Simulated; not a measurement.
# Se8Hg2Sn2Ag4, PBE: a self-consistent calculation at fixed positions

Program: an electronic-structure code (development build), plane waves with its own PAW datasets. The cell is a slab in vacuum. It was generated, and needn't be a real material.

## Input

Lengths are in Å, energies in eV and positions fractional. Keys for the starting density, mixing and convergence are left out.

```yaml
crystal:
  lattice:
    - [8.668165, 0.0, 0.0]
    - [-0.064384, 7.652245, 0.0]
    - [0.0, 0.0, 14.578658]
  atoms:
    - { symbol: Se, position: [0.989665, 0.623218, 0.408505] }
    - { symbol: Se, position: [0.519302, 0.35051, 0.169608] }
    - { symbol: Hg, position: [0.99806, 0.652086, 0.09319] }
    - { symbol: Hg, position: [0.51082, 0.361926, 0.338966] }
    - { symbol: Se, position: [0.271588, 0.162266, 0.385186] }
    - { symbol: Se, position: [0.268743, 0.822859, 0.132107] }
    - { symbol: Se, position: [0.755388, 0.196898, 0.401514] }
    - { symbol: Se, position: [0.770765, 0.840381, 0.151894] }
    - { symbol: Sn, position: [0.996377, 0.352854, 0.339713] }
    - { symbol: Sn, position: [0.4998, 0.650572, 0.112053] }
    - { symbol: Ag, position: [0.255189, 0.149224, 0.08168] }
    - { symbol: Ag, position: [0.271419, 0.827606, 0.327364] }
    - { symbol: Ag, position: [0.729125, 0.130484, 0.087388] }
    - { symbol: Ag, position: [0.739489, 0.825338, 0.324339] }
    - { symbol: Se, position: [0.010038, 0.299584, 0.170832] }
    - { symbol: Se, position: [0.529129, 0.702179, 0.403932] }
kpoints:
  mp_grid: { grid: [2, 3, 1], shift: [0.0, 0.0, 0.0] }
magnetization:
  spin_polarized: false
scf:
  occupations: { method: fermi_dirac }
  lower_state_search: "off"
hamiltonian:
  pseudopotentials: { kind: paw }
  xc: pbe
basis:
  ecutwfc: 420
```

## Result

- Free energy: -113788.0689 eV per cell, -7111.7543 eV per atom (its zero depends on the PAW datasets)
- Energy extrapolated to zero smearing: -113787.9365 eV per cell
- Valence electrons: 272
- k-points at the start of the run: 4
- Spin: not polarised

Electrons near each atom are the smooth valence density's integral over a sphere (radii in Å: Se 1.40, Hg 1.40, Sn 1.40, Ag 1.40). The spheres may overlap, only waves up to 11 Å⁻¹ are summed, and the values aren't ionic charges.

| Atom | Electrons |
|---|---|
| Se 1 | 15.02 |
| Se 2 | 15.10 |
| Hg 3 | 18.49 |
| Hg 4 | 18.63 |
| Se 5 | 14.85 |
| Se 6 | 15.05 |
| Se 7 | 14.92 |
| Se 8 | 15.06 |
| Sn 9 | 12.37 |
| Sn 10 | 12.27 |
| Ag 11 | 17.87 |
| Ag 12 | 17.88 |
| Ag 13 | 17.95 |
| Ag 14 | 18.07 |
| Se 15 | 14.95 |
| Se 16 | 14.96 |

Long-wave Fourier components of the smooth valence density, as its integral over the cell times exp(-iG·r), in electrons:

| h k l | d, Å | Re | Im |
|---|---|---|---|
| 0 0 1 | 14.579 | 7.77 | -188 |
| 1 0 0 | 8.668 | -7.55 | 6.48 |
| 0 1 0 | 7.652 | 0.28 | 2.92 |
| 1 0 1 | 7.450 | 13.5 | 2.43 |
| 1 0 -1 | 7.450 | 3.56 | -14.3 |
| 0 0 2 | 7.289 | -11.6 | -1.22 |
| 0 1 1 | 6.776 | 15.8 | 0.94 |
| 0 1 -1 | 6.776 | 10.2 | -2.24 |
| 1 -1 0 | 5.761 | -4.04 | -6.64 |
| 1 1 0 | 5.713 | -6.03 | -0.09 |
| 1 0 2 | 5.579 | 4.90 | -13.3 |
| 1 0 -2 | 5.579 | 11.1 | 9.51 |
| 1 -1 1 | 5.358 | -0.96 | -3.62 |
| 1 -1 -1 | 5.358 | 3.52 | -0.42 |

This state isn't known to be the ground state.
